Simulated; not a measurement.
# F4Cl4Pb4, a composed functional: a self-consistent calculation at fixed positions

Program: an electronic-structure code (development build), plane waves with its own PAW datasets. The cell is a known structure type with other elements put in, at an estimated volume. It was generated, and needn't be a real material.

## Input

Lengths are in Å, energies in eV and positions fractional. Keys for the starting density, mixing and convergence are left out.

```yaml
crystal:
  lattice:
    - [6.369772, 0.0, 0.0]
    - [0.0, 4.538696, 0.0]
    - [0.0, 0.0, 10.539342]
  atoms:
    - { symbol: F, position: [0.4027, 0.25, 0.5195] }
    - { symbol: F, position: [0.0973, 0.75, 0.0195] }
    - { symbol: F, position: [0.9027, 0.25, 0.9805] }
    - { symbol: F, position: [0.5973, 0.75, 0.4805] }
    - { symbol: Cl, position: [0.3947, 0.25, 0.8638] }
    - { symbol: Cl, position: [0.1053, 0.75, 0.3638] }
    - { symbol: Cl, position: [0.8947, 0.25, 0.6362] }
    - { symbol: Cl, position: [0.6053, 0.75, 0.1362] }
    - { symbol: Pb, position: [0.2122, 0.25, 0.0861] }
    - { symbol: Pb, position: [0.2878, 0.75, 0.5861] }
    - { symbol: Pb, position: [0.7122, 0.25, 0.4139] }
    - { symbol: Pb, position: [0.7878, 0.75, 0.9139] }
kpoints:
  mp_grid: { grid: [3, 4, 2], shift: [0.5, 0.5, 0.5] }
magnetization:
  spin_polarized: false
scf:
  occupations: { method: gaussian, width: 0.2665 }
  lower_state_search: "off"
hamiltonian:
  pseudopotentials: { kind: paw }
  xc: { exchange: r2scan, correlation: pbe }
basis:
  ecutwfc: 500
```

## Result

- Free energy: -55261.6174 eV per cell, -4605.1348 eV per atom (its zero depends on the PAW datasets)
- Energy extrapolated to zero smearing: -55261.6174 eV per cell
- Valence electrons: 112
- k-points at the start of the run: 4
- Spin: not polarised

Electrons near each atom are the smooth valence density's integral over a sphere (radii in Å: F 0.96, Cl 1.28, Pb 1.40). The spheres may overlap, only waves up to 11 Å⁻¹ are summed, and the values aren't ionic charges.

| Atom | Electrons |
|---|---|
| F 1 | 6.74 |
| F 2 | 6.74 |
| F 3 | 6.74 |
| F 4 | 6.74 |
| Cl 5 | 6.23 |
| Cl 6 | 6.23 |
| Cl 7 | 6.23 |
| Cl 8 | 6.23 |
| Pb 9 | 11.77 |
| Pb 10 | 11.77 |
| Pb 11 | 11.77 |
| Pb 12 | 11.77 |

Long-wave Fourier components of the smooth valence density, as the integral over the cell of the density times exp(-iG·r), in electrons:

| h k l | d, Å | Re | Im |
|---|---|---|---|
| 1 0 1 | 5.452 | 18.2 | 0.00 |
| 1 0 -1 | 5.452 | 18.2 | 0.00 |
| 0 0 2 | 5.270 | 42.6 | 0.00 |
| 0 1 1 | 4.169 | -1.74 | 0.00 |
| 0 1 -1 | 4.169 | 1.74 | 0.00 |
| 1 0 2 | 4.060 | -24.0 | 0.00 |
| 1 0 -2 | 4.060 | 24.0 | 0.00 |
| 1 1 1 | 3.488 | -21.7 | 0.00 |
| 1 1 -1 | 3.488 | -21.7 | 0.00 |
| 1 -1 1 | 3.488 | 21.7 | 0.00 |
| 1 -1 -1 | 3.488 | 21.7 | 0.00 |
| 2 0 0 | 3.185 | -16.8 | 0.00 |
| 1 0 3 | 3.076 | 26.4 | 0.00 |
| 1 0 -3 | 3.076 | 26.4 | 0.00 |

This state isn't known to be the ground state.
